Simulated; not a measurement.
# K2Li2S2O8, r2SCAN: a self-consistent calculation at fixed positions

Program: an electronic-structure code (development build), plane waves with its own PAW datasets. The cell is strained, with displaced atoms. It was generated, and needn't be a real material.

## Input

Lengths are in Å, energies in eV and positions fractional. Keys for the starting density, mixing and convergence are left out.

```yaml
crystal:
  lattice:
    - [2.530001, 4.403253, -0.018623]
    - [-2.525411, 4.400603, -0.008811]
    - [-0.01631, -0.026328, 8.443873]
  atoms:
    - { symbol: K, position: [0.993841, 0.011147, 0.001175] }
    - { symbol: K, position: [0.996137, 0.998749, 0.500111] }
    - { symbol: Li, position: [0.344325, 0.324177, 0.308372] }
    - { symbol: Li, position: [0.666401, 0.662845, 0.814932] }
    - { symbol: S, position: [0.335157, 0.323854, 0.707288] }
    - { symbol: S, position: [0.667148, 0.665662, 0.207579] }
    - { symbol: O, position: [0.326706, 0.332489, 0.537713] }
    - { symbol: O, position: [0.666134, 0.661048, 0.04161] }
    - { symbol: O, position: [0.358876, 0.062899, 0.761928] }
    - { symbol: O, position: [0.934658, 0.41943, 0.264529] }
    - { symbol: O, position: [0.582105, 0.363402, 0.763376] }
    - { symbol: O, position: [0.636819, 0.939289, 0.260046] }
    - { symbol: O, position: [0.064258, 0.574926, 0.760681] }
    - { symbol: O, position: [0.417953, 0.644349, 0.258468] }
kpoints:
  mp_grid: { grid: [4, 4, 2], shift: [0.5, 0.5, 0.0] }
magnetization:
  spin_polarized: false
scf:
  occupations: { method: fermi_dirac }
  lower_state_search: "off"
hamiltonian:
  pseudopotentials: { kind: paw }
  xc: r2scan
basis:
  ecutwfc: 500
```

## Result

- Free energy: -9861.3318 eV per cell, -704.3808 eV per atom (its zero depends on the PAW datasets)
- Energy extrapolated to zero smearing: -9861.3318 eV per cell
- Valence electrons: 84
- k-points at the start of the run: 16
- Spin: not polarised

Electrons near each atom are the smooth valence density's integral over a sphere (radii in Å: K 1.40, Li 1.40, S 1.32, O 0.95). The spheres may overlap, only waves up to 11 Å⁻¹ are summed, and the values aren't ionic charges.

| Atom | Electrons |
|---|---|
| K 1 | 7.82 |
| K 2 | 7.82 |
| Li 3 | 4.03 |
| Li 4 | 4.07 |
| S 5 | 11.81 |
| S 6 | 12.11 |
| O 7 | 6.08 |
| O 8 | 6.14 |
| O 9 | 6.21 |
| O 10 | 6.16 |
| O 11 | 6.08 |
| O 12 | 6.17 |
| O 13 | 6.14 |
| O 14 | 6.15 |

Long-wave Fourier components of the smooth valence density, as the integral over the cell of the density times exp(-iG·r), in electrons:

| h k l | d, Å | Re | Im |
|---|---|---|---|
| 0 0 1 | 8.444 | 0.16 | -0.24 |
| 1 1 0 | 4.402 | -4.32 | -0.78 |
| 1 0 0 | 4.386 | -4.42 | 0.36 |
| 0 1 0 | 4.382 | -4.39 | -0.77 |
| 0 0 2 | 4.222 | -18.5 | -0.99 |
| 1 1 -1 | 3.913 | 11.6 | -11.2 |
| 1 0 -1 | 3.902 | -11.6 | 10.9 |
| 1 1 1 | 3.893 | -10.4 | -11.6 |
| 0 1 1 | 3.890 | 10.9 | 10.4 |
| 0 1 -1 | 3.889 | -11.5 | 10.8 |
| 1 0 1 | 3.882 | 10.6 | 11.5 |
| 1 1 -2 | 3.057 | 14.8 | -0.95 |
| 1 0 -2 | 3.051 | 15.3 | -0.99 |
| 0 1 2 | 3.041 | 15.0 | 0.79 |

This state isn't known to be the ground state.
